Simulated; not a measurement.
# SnSe4Cu2Zn, PBEsol: a self-consistent calculation at fixed positions

Program: an electronic-structure code (development build), plane waves with its own PAW datasets. The cell matches entry 1531983 of the Crystallography Open Database, at 1.044 times its volume per atom.

## Input

Lengths are in Å, energies in eV and positions fractional. Keys for the starting density, mixing and convergence are left out.

```yaml
crystal:
  lattice:
    - [0.0, 5.769754, 0.0]
    - [5.769754, 0.0, 0.0]
    - [2.884877, 2.884877, -5.750177]
  atoms:
    - { symbol: Sn, position: [0.5, 0.5, 0.0] }
    - { symbol: Se, position: [0.6301, 0.6301, 0.2572] }
    - { symbol: Se, position: [0.3699, 0.8873, 0.7428] }
    - { symbol: Se, position: [0.1127, 0.1127, 0.2572] }
    - { symbol: Se, position: [0.8873, 0.3699, 0.7428] }
    - { symbol: Cu, position: [0.75, 0.25, 0.5] }
    - { symbol: Cu, position: [0.25, 0.75, 0.5] }
    - { symbol: Zn, position: [0.0, 0.0, 0.0] }
kpoints:
  mp_grid: { grid: [4, 4, 3], shift: [0.5, 0.5, 0.0] }
magnetization:
  spin_polarized: false
scf:
  occupations: { method: fermi_dirac, width: 0.1369 }
  lower_state_search: "off"
hamiltonian:
  pseudopotentials: { kind: paw }
  xc: pbesol
basis:
  ecutwfc: 420
```

## Result

- Free energy: -44107.7112 eV per cell, -5513.4639 eV per atom (its zero depends on the PAW datasets)
- Energy extrapolated to zero smearing: -44107.6786 eV per cell
- Valence electrons: 128
- k-points at the start of the run: 16
- Spin: not polarised

Electrons near each atom are the smooth valence density's integral over a sphere (radii in Å: Sn 1.40, Se 1.40, Cu 1.40, Zn 1.40). The spheres may overlap, only waves up to 11 Å⁻¹ are summed, and the values aren't ionic charges.

| Atom | Electrons |
|---|---|
| Sn 1 | 12.23 |
| Se 2 | 15.06 |
| Se 3 | 15.06 |
| Se 4 | 15.06 |
| Se 5 | 15.06 |
| Cu 6 | 18.48 |
| Cu 7 | 18.48 |
| Zn 8 | 11.30 |

Long-wave Fourier components of the smooth valence density, as its integral over the cell times exp(-iG·r), in electrons:

| h k l | d, Å | Re | Im |
|---|---|---|---|
| 0 0 1 | 5.750 | -15.3 | 0.00 |
| 0 1 0 | 5.157 | 1.28 | 0.00 |
| 0 1 1 | 5.157 | 1.28 | 0.00 |
| 1 0 0 | 5.157 | 1.28 | 0.00 |
| 1 0 1 | 5.157 | 1.28 | 0.00 |
| 1 1 1 | 4.080 | -12.9 | 0.00 |
| 1 -1 0 | 4.080 | -12.9 | 0.00 |
| 1 1 0 | 3.327 | 48.0 | -46.1 |
| 1 1 2 | 3.327 | 48.0 | 46.1 |
| 1 -1 1 | 3.327 | 48.0 | -46.1 |
| 1 -1 -1 | 3.327 | 48.0 | 46.1 |
| 0 1 2 | 3.193 | -1.63 | 0.00 |
| 0 1 -1 | 3.193 | -1.63 | 0.00 |
| 1 0 2 | 3.193 | -1.63 | 0.00 |

This state isn't known to be the ground state.
